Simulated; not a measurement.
# NaNbO3, LDA with spin-orbit coupling: a self-consistent calculation at fixed positions

Program: an electronic-structure code (development build), plane waves with its own PAW datasets. The cell matches entry 5910011 of the Crystallography Open Database, at 0.964 times its volume per atom.

## Input

Lengths are in Å, energies in eV and positions fractional. Keys for the starting density, mixing and convergence are left out.

```yaml
crystal:
  lattice:
    - [3.84253148, 0.0, 0.0]
    - [0.0, 3.84253148, 0.0]
    - [0.0, 0.0, 3.84253148]
  atoms:
    - { symbol: Na, position: [0.0, 0.0, 0.0] }
    - { symbol: Nb, position: [0.5, 0.5, 0.5], spin: 1, spin_axis: [0.0, 0.0, 1.0] }
    - { symbol: O, position: [0.5, 0.5, 0.0] }
    - { symbol: O, position: [0.0, 0.5, 0.5] }
    - { symbol: O, position: [0.5, 0.0, 0.5] }
kpoints:
  mp_grid: { grid: [5, 5, 5], shift: [0.0, 0.0, 0.0] }
magnetization:
  noncollinear: true
  spin_orbit: true
scf:
  occupations: { method: fermi_dirac, width: 0.1207 }
hamiltonian:
  pseudopotentials: { kind: paw_fr }
  xc: lda
basis:
  ecutwfc: 420
```

## Result

- Free energy: -7580.9733 eV per cell, -1516.1947 eV per atom (its zero depends on the PAW datasets)
- Energy extrapolated to zero smearing: -7580.9732 eV per cell
- Valence electrons: 40
- k-points at the start of the run: 18
- Spin: spinor wavefunctions, with every site's spin moment under 0.01 μB

Electrons near each atom are the smooth valence density's integral over a sphere (radii in Å: Na 1.40, Nb 1.40, O 0.95). The spheres may overlap, only waves up to 11 Å⁻¹ are summed, and the values aren't ionic charges.

| Atom | Electrons |
|---|---|
| Na 1 | 8.28 |
| Nb 2 | 12.64 |
| O 3 | 5.81 |
| O 4 | 5.81 |
| O 5 | 5.81 |

Long-wave Fourier components of the smooth valence density, as its integral over the cell times exp(-iG·r), in electrons:

| h k l | d, Å | Re | Im |
|---|---|---|---|
| 0 0 1 | 3.842 | -6.11 | 0.00 |
| 0 1 0 | 3.842 | -6.11 | 0.00 |
| 1 0 0 | 3.842 | -6.11 | 0.00 |
| 0 1 1 | 2.717 | 8.07 | 0.00 |
| 0 1 -1 | 2.717 | 8.07 | 0.00 |
| 1 0 1 | 2.717 | 8.07 | 0.00 |
| 1 0 -1 | 2.717 | 8.07 | 0.00 |
| 1 1 0 | 2.717 | 8.07 | 0.00 |
| 1 -1 0 | 2.717 | 8.07 | 0.00 |
| 1 1 1 | 2.219 | 11.6 | 0.00 |
| 1 1 -1 | 2.219 | 11.6 | 0.00 |
| 1 -1 1 | 2.219 | 11.6 | 0.00 |
| 1 -1 -1 | 2.219 | 11.6 | 0.00 |
| 0 0 2 | 1.921 | 17.3 | 0.00 |

This state isn't known to be the ground state.
